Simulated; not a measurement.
# Co4Sc2, r2SCAN: a self-consistent calculation at fixed positions

Program: an electronic-structure code (development build), plane waves with its own PAW datasets. The cell is a crystal's, with a point defect. It was generated, and needn't be a real material.

## Input

Lengths are in Å, energies in eV and positions fractional. Keys for the starting density, mixing and convergence are left out.

```yaml
crystal:
  lattice:
    - [-0.013055, 3.465757, 3.471763]
    - [3.457111, -0.012932, 3.471641]
    - [3.449985, 3.458509, -0.005806]
  atoms:
    - { symbol: Co, position: [0.996565, 0.030737, 0.94269] }
    - { symbol: Sc, position: [0.263236, 0.247892, 0.27697] }
    - { symbol: Co, position: [0.623281, 0.629238, 0.632051] }
    - { symbol: Co, position: [0.155843, 0.628369, 0.669729] }
    - { symbol: Sc, position: [0.602127, 0.62976, 0.123606] }
    - { symbol: Co, position: [0.701256, 0.047926, 0.644343] }
kpoints:
  mp_grid: { grid: [5, 5, 5], shift: [0.0, 0.0, 0.0] }
magnetization:
  spin_polarized: false
scf:
  occupations: { method: cold, width: 0.0266 }
  lower_state_search: "off"
hamiltonian:
  pseudopotentials: { kind: paw }
  xc: r2scan
basis:
  ecutwfc: 500
```

## Result

- Free energy: -24804.9638 eV per cell, -4134.1606 eV per atom (its zero depends on the PAW datasets)
- Energy extrapolated to zero smearing: -24804.9639 eV per cell
- Valence electrons: 90
- k-points at the start of the run: 63
- Spin: not polarised

Electrons near each atom are the smooth valence density's integral over a sphere (radii in Å: Co 1.39, Sc 1.40). The spheres may overlap, only waves up to 11 Å⁻¹ are summed, and the values aren't ionic charges.

| Atom | Electrons |
|---|---|
| Co 1 | 16.54 |
| Sc 2 | 9.61 |
| Co 3 | 17.04 |
| Co 4 | 17.11 |
| Sc 5 | 10.20 |
| Co 6 | 17.10 |

Long-wave Fourier components of the smooth valence density, as its integral over the cell times exp(-iG·r), in electrons:

| h k l | d, Å | Re | Im |
|---|---|---|---|
| 1 0 0 | 4.012 | 0.78 | 9.01 |
| 0 1 0 | 4.012 | 2.69 | 11.6 |
| 0 0 1 | 4.001 | -7.68 | 26.1 |
| 1 1 1 | 3.992 | -3.13 | 0.62 |
| 1 1 0 | 3.475 | 9.67 | 4.32 |
| 1 0 1 | 3.469 | 2.69 | 1.24 |
| 0 1 1 | 3.460 | -3.27 | -3.29 |
| 0 1 -1 | 2.457 | 22.2 | -8.05 |
| 1 -1 0 | 2.457 | 15.1 | 14.4 |
| 1 0 -1 | 2.454 | 21.0 | -8.11 |
| 2 1 1 | 2.453 | 10.4 | 3.48 |
| 1 2 1 | 2.450 | 9.60 | -9.36 |
| 1 1 2 | 2.442 | 16.8 | -6.21 |
| 1 -1 1 | 2.095 | 4.07 | -13.0 |

This state isn't known to be the ground state.
